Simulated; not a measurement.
# Ba2Ti2O6, r2SCAN +U: a self-consistent calculation at fixed positions

Program: an electronic-structure code (development build), plane waves with its own PAW datasets. The cell matches entry 9014743 of the Crystallography Open Database, at 1.001 times its volume per atom.

## Input

Lengths are in Å, energies in eV and positions fractional. Keys for the starting density, mixing and convergence are left out.

```yaml
crystal:
  lattice:
    - [8.00974162, 0.0, 0.0]
    - [0.01125357, 4.0048508, 0.0]
    - [0.01125357, 0.01122356, 4.0048408]
  atoms:
    - { symbol: Ba, position: [0.0, 0.0, 0.0] }
    - { symbol: Ba, position: [0.5, 0.0, 0.0] }
    - { symbol: Ti, position: [0.2436, 0.4872, 0.4872] }
    - { symbol: Ti, position: [0.7436, 0.4872, 0.4872] }
    - { symbol: O, position: [0.25545, 0.5109, 0.0193] }
    - { symbol: O, position: [0.75545, 0.5109, 0.0193] }
    - { symbol: O, position: [0.00965, 0.5109, 0.5109] }
    - { symbol: O, position: [0.50965, 0.5109, 0.5109] }
    - { symbol: O, position: [0.25545, 0.0193, 0.5109] }
    - { symbol: O, position: [0.75545, 0.0193, 0.5109] }
kpoints:
  mp_grid: { grid: [3, 5, 5], shift: [0.5, 0.5, 0.5] }
magnetization:
  spin_polarized: false
scf:
  occupations: { method: fermi_dirac }
hamiltonian:
  pseudopotentials: { kind: paw }
  xc: r2scan
  hubbard:
    projectors: all-electron-ortho-atomic
    sites: [{ species: Ti, l: d, u_eff: 2.45 }]
basis:
  ecutwfc: 500
```

## Result

- Free energy: -20363.4232 eV per cell, -2036.3423 eV per atom (its zero depends on the PAW datasets)
- Energy extrapolated to zero smearing: -20363.4232 eV per cell
- Valence electrons: 80
- k-points at the start of the run: 24
- Spin: not polarised

Electrons near each atom are the smooth valence density's integral over a sphere (radii in Å: Ba 1.40, Ti 1.40, O 0.95). The spheres may overlap, only waves up to 11 Å⁻¹ are summed, and the values aren't ionic charges.

| Atom | Electrons |
|---|---|
| Ba 1 | 7.44 |
| Ba 2 | 7.44 |
| Ti 3 | 11.81 |
| Ti 4 | 11.81 |
| O 5 | 5.77 |
| O 6 | 5.77 |
| O 7 | 5.77 |
| O 8 | 5.77 |
| O 9 | 5.77 |
| O 10 | 5.77 |

Eigenvalues of the Hubbard occupation matrices (for one spin):

- Ti 3 3d: 0.18 0.18 0.18 0.28 0.28
- Ti 4 3d: 0.18 0.18 0.18 0.28 0.28

Long-wave Fourier components of the smooth valence density, as its integral over the cell times exp(-iG·r), in electrons:

| h k l | d, Å | Re | Im |
|---|---|---|---|
| 2 0 0 | 4.005 | -17.0 | -1.25 |
| 0 1 0 | 4.005 | -17.0 | -1.25 |
| 0 0 1 | 4.005 | -17.0 | -1.25 |
| 0 1 1 | 2.836 | 11.0 | 4.39 |
| 2 1 0 | 2.836 | 11.0 | 4.39 |
| 2 0 1 | 2.836 | 11.0 | 4.39 |
| 2 0 -1 | 2.828 | 10.9 | 0.00 |
| 2 -1 0 | 2.828 | 10.9 | 0.00 |
| 0 1 -1 | 2.828 | 10.9 | 0.00 |
| 2 1 1 | 2.319 | 14.0 | -8.47 |
| 2 -1 -1 | 2.310 | 14.2 | 2.84 |
| 2 1 -1 | 2.310 | 14.2 | -2.84 |
| 2 -1 1 | 2.310 | 14.2 | -2.84 |
| 4 0 0 | 2.002 | 29.3 | -1.68 |

This state isn't known to be the ground state.
